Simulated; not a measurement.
# F6CoSn, r2SCAN: a self-consistent calculation at fixed positions

Program: an electronic-structure code (development build), plane waves with its own PAW datasets. The cell matches entry 1537435 of the Crystallography Open Database, at 0.991 times its volume per atom.

## Input

Lengths are in Å, energies in eV and positions fractional. Keys for the starting density, mixing and convergence are left out.

```yaml
crystal:
  lattice:
    - [2.59793387, 1.49992168, 4.6308433]
    - [-2.59793387, 1.49992168, 4.6308433]
    - [0.0, -2.9998334, 4.6308433]
  atoms:
    - { symbol: F, position: [0.421, 0.809, 0.019] }
    - { symbol: F, position: [0.019, 0.421, 0.809] }
    - { symbol: F, position: [0.809, 0.019, 0.421] }
    - { symbol: F, position: [0.579, 0.191, 0.981] }
    - { symbol: F, position: [0.981, 0.579, 0.191] }
    - { symbol: F, position: [0.191, 0.981, 0.579] }
    - { symbol: Co, position: [0.5, 0.5, 0.5] }
    - { symbol: Sn, position: [0.0, 0.0, 0.0] }
kpoints:
  mp_grid: { grid: [4, 4, 4], shift: [0.0, 0.0, 0.0] }
magnetization:
  spin_polarized: true
scf:
  occupations: { method: fermi_dirac }
hamiltonian:
  pseudopotentials: { kind: paw }
  xc: r2scan
basis:
  ecutwfc: 500
```

## Result

- Free energy: -16029.6126 eV per cell, -2003.7016 eV per atom (its zero depends on the PAW datasets)
- Energy extrapolated to zero smearing: -16029.6126 eV per cell
- Valence electrons: 73
- k-points at the start of the run: 14
- Spin: collinear
- Total spin moment of the cell: about 3.0 μB

Electrons near each atom are the smooth valence density's integral over a sphere (radii in Å: F 0.96, Co 1.39, Sn 1.40). The spheres may overlap, only waves up to 11 Å⁻¹ are summed, and the values aren't ionic charges. The spin moments are the program's own, from other spheres that don't overlap.

| Atom | Electrons | Spin moment, μB |
|---|---|---|
| F 1 | 6.73 | 0.02 |
| F 2 | 6.73 | 0.02 |
| F 3 | 6.73 | 0.02 |
| F 4 | 6.73 | 0.02 |
| F 5 | 6.73 | 0.02 |
| F 6 | 6.73 | 0.02 |
| Co 7 | 15.33 | 2.77 |
| Sn 8 | 12.81 | 0.00 |

Long-wave Fourier components of the smooth valence density, as its integral over the cell times exp(-iG·r), in electrons:

| h k l | d, Å | Re | Im |
|---|---|---|---|
| 1 1 1 | 4.631 | -3.68 | 0.00 |
| 0 0 1 | 4.281 | 2.02 | 0.00 |
| 0 1 0 | 4.281 | 2.02 | 0.00 |
| 1 0 0 | 4.281 | 2.02 | 0.00 |
| 0 1 1 | 3.777 | 18.7 | 0.00 |
| 1 0 1 | 3.777 | 18.7 | 0.00 |
| 1 1 0 | 3.777 | 18.7 | 0.00 |
| 1 1 2 | 2.749 | 22.8 | 0.00 |
| 1 2 1 | 2.749 | 22.8 | 0.00 |
| 2 1 1 | 2.749 | 22.8 | 0.00 |
| 0 1 -1 | 2.598 | 5.16 | 0.00 |
| 1 0 -1 | 2.598 | 5.16 | 0.00 |
| 1 -1 0 | 2.598 | 5.16 | 0.00 |
| 1 2 2 | 2.364 | -8.96 | 0.00 |

This state isn't known to be the ground state.
